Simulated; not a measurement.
# Mg3Au3Gd3, r2SCAN: a self-consistent calculation at fixed positions

Program: an electronic-structure code (development build), plane waves with its own PAW datasets. The cell is disordered. It was generated, and needn't be a real material.

## Input

Lengths are in Å, energies in eV and positions fractional. Keys for the starting density, mixing and convergence are left out.

```yaml
crystal:
  lattice:
    - [6.111682, -0.305442, 1.048443]
    - [1.211187, 6.028636, 1.354959]
    - [-0.326713, 1.009108, 5.6327]
  atoms:
    - { symbol: Mg, position: [0.352791, 0.858962, 0.165454] }
    - { symbol: Mg, position: [0.926008, 0.965997, 0.201548] }
    - { symbol: Mg, position: [0.527278, 0.165784, 0.26268] }
    - { symbol: Au, position: [0.230529, 0.522203, 0.078581] }
    - { symbol: Au, position: [0.895349, 0.309553, 0.764307] }
    - { symbol: Au, position: [0.654362, 0.998433, 0.815094] }
    - { symbol: Gd, position: [0.189216, 0.946436, 0.632274] }
    - { symbol: Gd, position: [0.33948, 0.425103, 0.615589] }
    - { symbol: Gd, position: [0.770081, 0.536816, 0.23682] }
kpoints:
  mp_grid: { grid: [3, 3, 4], shift: [0.0, 0.5, 0.0] }
magnetization:
  spin_polarized: false
scf:
  occupations: { method: fermi_dirac }
  lower_state_search: standard
hamiltonian:
  pseudopotentials: { kind: paw }
  xc: r2scan
basis:
  ecutwfc: 500
```

## Result

- Free energy: -73285.3612 eV per cell, -8142.8179 eV per atom (its zero depends on the PAW datasets)
- Energy extrapolated to zero smearing: -73285.1708 eV per cell
- Valence electrons: 141
- k-points at the start of the run: 19
- Spin: not polarised

Electrons near each atom are the smooth valence density's integral over a sphere (radii in Å: Mg 1.40, Au 1.40, Gd 1.40). The spheres may overlap, only waves up to 11 Å⁻¹ are summed, and the values aren't ionic charges.

| Atom | Electrons |
|---|---|
| Mg 1 | 9.35 |
| Mg 2 | 9.12 |
| Mg 3 | 9.20 |
| Au 4 | 18.02 |
| Au 5 | 17.99 |
| Au 6 | 18.00 |
| Gd 7 | 15.95 |
| Gd 8 | 15.97 |
| Gd 9 | 15.92 |

Long-wave Fourier components of the smooth valence density, as the integral over the cell of the density times exp(-iG·r), in electrons:

| h k l | d, Å | Re | Im |
|---|---|---|---|
| 1 0 0 | 6.104 | -0.93 | -6.25 |
| 0 1 0 | 5.783 | -1.09 | -10.2 |
| 0 0 1 | 5.323 | 8.71 | 4.80 |
| 0 1 1 | 4.886 | 15.8 | 21.6 |
| 1 1 0 | 4.561 | 6.71 | 8.43 |
| 1 1 1 | 4.163 | -4.86 | 12.3 |
| 1 0 1 | 4.091 | 3.39 | 13.7 |
| 1 0 -1 | 3.937 | 0.13 | 2.23 |
| 1 -1 0 | 3.911 | -16.4 | 9.65 |
| 1 -1 -1 | 3.541 | 6.08 | 26.0 |
| 0 1 -1 | 3.362 | -18.8 | -4.69 |
| 2 0 0 | 3.052 | -26.3 | 12.6 |
| 0 2 1 | 3.039 | -16.4 | -12.3 |
| 1 1 -1 | 3.028 | -7.20 | 5.17 |

This state isn't known to be the ground state. Spin polarisation was switched off, and a magnetic state may lie much lower.
